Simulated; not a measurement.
# Ge2Os4, PBE: a self-consistent calculation at fixed positions

Program: an electronic-structure code (development build), plane waves with its own PAW datasets. The cell is a known structure type with other elements put in, at an estimated volume. It was generated, and needn't be a real material.

## Input

Lengths are in Å, energies in eV and positions fractional. Keys for the starting density, mixing and convergence are left out.

```yaml
crystal:
  lattice:
    - [4.811205, 0.0, 0.0]
    - [0.0, 4.811205, 0.0]
    - [0.0, 0.0, 3.130841]
  atoms:
    - { symbol: Ge, position: [0.0, 0.0, 0.0] }
    - { symbol: Ge, position: [0.5, 0.5, 0.5] }
    - { symbol: Os, position: [0.307, 0.307, 0.0] }
    - { symbol: Os, position: [0.193, 0.807, 0.5] }
    - { symbol: Os, position: [0.693, 0.693, 0.0] }
    - { symbol: Os, position: [0.807, 0.193, 0.5] }
kpoints:
  mp_grid: { grid: [4, 4, 6], shift: [0.0, 0.0, 0.0] }
magnetization:
  spin_polarized: false
scf:
  occupations: { method: fermi_dirac }
  lower_state_search: "off"
hamiltonian:
  pseudopotentials: { kind: paw }
  xc: pbe
basis:
  ecutwfc: 420
```

## Result

- Free energy: -54101.9931 eV per cell, -9016.9989 eV per atom (its zero depends on the PAW datasets)
- Energy extrapolated to zero smearing: -54101.9179 eV per cell
- Valence electrons: 92
- k-points at the start of the run: 24
- Spin: not polarised

Electrons near each atom are the smooth valence density's integral over a sphere (radii in Å: Ge 1.40, Os 1.40). The spheres may overlap, only waves up to 11 Å⁻¹ are summed, and the values aren't ionic charges.

| Atom | Electrons |
|---|---|
| Ge 1 | 17.44 |
| Ge 2 | 17.44 |
| Os 3 | 16.20 |
| Os 4 | 16.20 |
| Os 5 | 16.20 |
| Os 6 | 16.20 |

Long-wave Fourier components of the smooth valence density, as its integral over the cell times exp(-iG·r), in electrons:

| h k l | d, Å | Re | Im |
|---|---|---|---|
| 1 1 0 | 3.402 | 25.9 | 0.00 |
| 1 -1 0 | 3.402 | 25.9 | 0.00 |
| 0 1 1 | 2.624 | 6.89 | 0.00 |
| 0 1 -1 | 2.624 | 6.89 | 0.00 |
| 1 0 1 | 2.624 | 6.89 | 0.00 |
| 1 0 -1 | 2.624 | 6.89 | 0.00 |
| 0 2 0 | 2.406 | -4.12 | 0.00 |
| 2 0 0 | 2.406 | -4.12 | 0.00 |
| 1 1 1 | 2.304 | -23.0 | 0.00 |
| 1 1 -1 | 2.304 | -23.0 | 0.00 |
| 1 -1 1 | 2.304 | 23.0 | 0.00 |
| 1 -1 -1 | 2.304 | 23.0 | 0.00 |
| 1 2 0 | 2.152 | 14.6 | 0.00 |
| 1 -2 0 | 2.152 | -14.6 | 0.00 |

This state isn't known to be the ground state.
